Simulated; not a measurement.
# IRh3, PBE: a self-consistent calculation at fixed positions

Program: an electronic-structure code (development build), plane waves with its own PAW datasets. The cell is a known structure type with other elements put in, then strained and with its atoms displaced. It was generated, and needn't be a real material.

## Input

Lengths are in Å, energies in eV and positions fractional. Keys for the starting density, mixing and convergence are left out.

```yaml
crystal:
  lattice:
    - [4.1473, 0.034345, 0.003135]
    - [0.034345, 4.133746, 0.041503]
    - [0.003006, 0.039792, 3.944729]
  atoms:
    - { symbol: I, position: [0.994075, 0.999172, 0.006121] }
    - { symbol: Rh, position: [0.488084, 0.490508, 0.003978] }
    - { symbol: Rh, position: [0.999375, 0.495791, 0.503844] }
    - { symbol: Rh, position: [0.504684, 0.005325, 0.512707] }
kpoints:
  mp_grid: { grid: [4, 4, 5], shift: [0.0, 0.0, 0.0] }
magnetization:
  spin_polarized: false
scf:
  occupations: { method: fermi_dirac }
  lower_state_search: "off"
hamiltonian:
  pseudopotentials: { kind: paw }
  xc: pbe
basis:
  ecutwfc: 420
```

## Result

- Free energy: -26719.3050 eV per cell, -6679.8262 eV per atom (its zero depends on the PAW datasets)
- Energy extrapolated to zero smearing: -26719.1867 eV per cell
- Valence electrons: 68
- k-points at the start of the run: 42
- Spin: not polarised

Electrons near each atom are the smooth valence density's integral over a sphere (radii in Å: I 1.40, Rh 1.40). The spheres may overlap, only waves up to 11 Å⁻¹ are summed, and the values aren't ionic charges.

| Atom | Electrons |
|---|---|
| I 1 | 15.09 |
| Rh 2 | 16.16 |
| Rh 3 | 16.19 |
| Rh 4 | 16.19 |

Long-wave Fourier components of the smooth valence density, as its integral over the cell times exp(-iG·r), in electrons:

| h k l | d, Å | Re | Im |
|---|---|---|---|
| 1 0 0 | 4.147 | -0.72 | -0.08 |
| 0 1 0 | 4.133 | -0.74 | -1.51 |
| 0 0 1 | 3.944 | -0.75 | 0.55 |
| 1 1 0 | 2.952 | -0.78 | 2.19 |
| 1 -1 0 | 2.903 | -0.69 | 0.67 |
| 0 1 1 | 2.882 | -0.61 | 0.52 |
| 1 0 1 | 2.860 | -0.71 | -1.45 |
| 1 0 -1 | 2.856 | -0.65 | -0.07 |
| 0 1 -1 | 2.825 | -0.63 | -0.40 |
| 1 1 1 | 2.381 | 33.2 | -0.19 |
| 1 -1 -1 | 2.353 | 32.9 | 1.60 |
| 1 1 -1 | 2.346 | 32.6 | 2.55 |
| 1 -1 1 | 2.324 | 32.4 | -1.15 |
| 2 0 0 | 2.073 | 27.8 | 1.19 |

This state isn't known to be the ground state.
